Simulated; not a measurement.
# Be2Li2P2, PBE: a self-consistent calculation at fixed positions

Program: an electronic-structure code (development build), plane waves with its own PAW datasets. The cell is strained, with displaced atoms. It was generated, and needn't be a real material.

## Input

Lengths are in Å, energies in eV and positions fractional. Keys for the starting density, mixing and convergence are left out.

```yaml
crystal:
  lattice:
    - [3.52539, -0.002817, -0.005613]
    - [-0.002817, 3.502857, -0.053037]
    - [-0.00936, -0.088449, 6.001103]
  atoms:
    - { symbol: Be, position: [0.016531, 0.943418, 0.023476] }
    - { symbol: Be, position: [0.467173, 0.527464, 0.96376] }
    - { symbol: Li, position: [0.491437, 0.983493, 0.669269] }
    - { symbol: Li, position: [0.008817, 0.527186, 0.330609] }
    - { symbol: P, position: [0.485989, 0.048322, 0.243982] }
    - { symbol: P, position: [0.919325, 0.508849, 0.806684] }
kpoints:
  mp_grid: { grid: [5, 5, 3], shift: [0.5, 0.0, 0.0] }
magnetization:
  spin_polarized: false
scf:
  occupations: { method: fermi_dirac }
  lower_state_search: "off"
hamiltonian:
  pseudopotentials: { kind: paw }
  xc: pbe
basis:
  ecutwfc: 420
```

## Result

- Free energy: -2108.4624 eV per cell, -351.4104 eV per atom (its zero depends on the PAW datasets)
- Energy extrapolated to zero smearing: -2108.4604 eV per cell
- Valence electrons: 20
- k-points at the start of the run: 38
- Spin: not polarised

Electrons near each atom are the smooth valence density's integral over a sphere (radii in Å: Be 1.31, Li 1.40, P 1.39). The spheres may overlap, only waves up to 11 Å⁻¹ are summed, and the values aren't ionic charges.

| Atom | Electrons |
|---|---|
| Be 1 | 2.45 |
| Be 2 | 2.59 |
| Li 3 | 2.93 |
| Li 4 | 2.95 |
| P 5 | 4.70 |
| P 6 | 5.04 |

Long-wave Fourier components of the smooth valence density, as the integral over the cell of the density times exp(-iG·r), in electrons:

| h k l | d, Å | Re | Im |
|---|---|---|---|
| 0 0 1 | 5.999 | 1.97 | -0.18 |
| 1 0 0 | 3.525 | -0.27 | 0.53 |
| 0 1 0 | 3.502 | -0.17 | 0.43 |
| 0 1 -1 | 3.064 | -0.08 | 0.78 |
| 1 0 -1 | 3.044 | 1.62 | 0.28 |
| 1 0 1 | 3.035 | -0.55 | 0.23 |
| 0 0 2 | 2.999 | -4.16 | 1.18 |
| 0 1 1 | 2.986 | -1.19 | -0.41 |
| 1 -1 0 | 2.486 | -4.63 | -1.20 |
| 1 1 0 | 2.482 | -4.67 | -0.06 |
| 1 1 -1 | 2.313 | 0.64 | -0.18 |
| 1 -1 1 | 2.313 | 1.54 | -0.09 |
| 0 1 -2 | 2.312 | 0.02 | 3.64 |
| 1 0 -2 | 2.288 | 0.54 | -3.24 |

This state isn't known to be the ground state.
